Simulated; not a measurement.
# GeRh, PBE with spin-orbit coupling: a self-consistent calculation at fixed positions

Program: an electronic-structure code (development build), plane waves with its own PAW datasets. The cell is a known structure type with other elements put in, at an estimated volume. It was generated, and needn't be a real material.

## Input

Lengths are in Å, energies in eV and positions fractional. Keys for the starting density, mixing and convergence are left out.

```yaml
crystal:
  lattice:
    - [3.0362396, 0.0, 0.0]
    - [0.0, 3.0362396, 0.0]
    - [0.0, 0.0, 3.0362396]
  atoms:
    - { symbol: Ge, position: [0.0, 0.0, 0.0] }
    - { symbol: Rh, position: [0.5, 0.5, 0.5], spin: 3.96, spin_axis: [0.77013, 0.3225, 0.55035] }
kpoints:
  mp_grid: { grid: [6, 6, 6], shift: [0.0, 0.0, 0.0] }
magnetization:
  noncollinear: true
  spin_orbit: true
scf:
  occupations: { method: methfessel_paxton, width: 0.0659 }
hamiltonian:
  pseudopotentials: { kind: paw_fr }
  xc: pbe
basis:
  ecutwfc: 420
```

## Result

- Free energy: -10700.3452 eV per cell, -5350.1726 eV per atom (its zero depends on the PAW datasets)
- Valence electrons: 31
- Spin: spinor wavefunctions
- Total spin moment of the cell: about (-0.1, -0.1, -0.1) μB

Electrons near each atom are the smooth valence density's integral over a sphere (radii in Å: Ge 1.40, Rh 1.40). The spheres may overlap, only waves up to 11 Å⁻¹ are summed, and the values aren't ionic charges. The spin moments are the program's own, under a smooth weight round each atom that overlaps its neighbours', so an atom can show some of a neighbour's spin and they needn't add up to the total.

| Atom | Electrons | Spin moment (x, y, z), μB |
|---|---|---|
| Ge 1 | 13.18 | -0.01, 0.00, -0.01 |
| Rh 2 | 16.56 | -0.12, -0.05, -0.08 |

Long-wave Fourier components of the smooth valence density, as its integral over the cell times exp(-iG·r), in electrons:

| h k l | d, Å | Re | Im |
|---|---|---|---|
| 0 0 1 | 3.036 | -1.14 | 0.00 |
| 0 1 0 | 3.036 | -1.14 | 0.00 |
| 1 0 0 | 3.036 | -1.14 | 0.00 |
| 0 1 1 | 2.147 | 15.1 | 0.00 |
| 0 1 -1 | 2.147 | 15.1 | 0.00 |
| 1 0 1 | 2.147 | 15.1 | 0.00 |
| 1 0 -1 | 2.147 | 15.1 | 0.00 |
| 1 1 0 | 2.147 | 15.1 | 0.00 |
| 1 -1 0 | 2.147 | 15.1 | 0.00 |
| 1 1 1 | 1.753 | 1.20 | 0.00 |
| 1 1 -1 | 1.753 | 1.20 | 0.00 |
| 1 -1 1 | 1.753 | 1.20 | 0.00 |
| 1 -1 -1 | 1.753 | 1.20 | 0.00 |
| 0 0 2 | 1.518 | 9.60 | 0.00 |

This state isn't known to be the ground state.
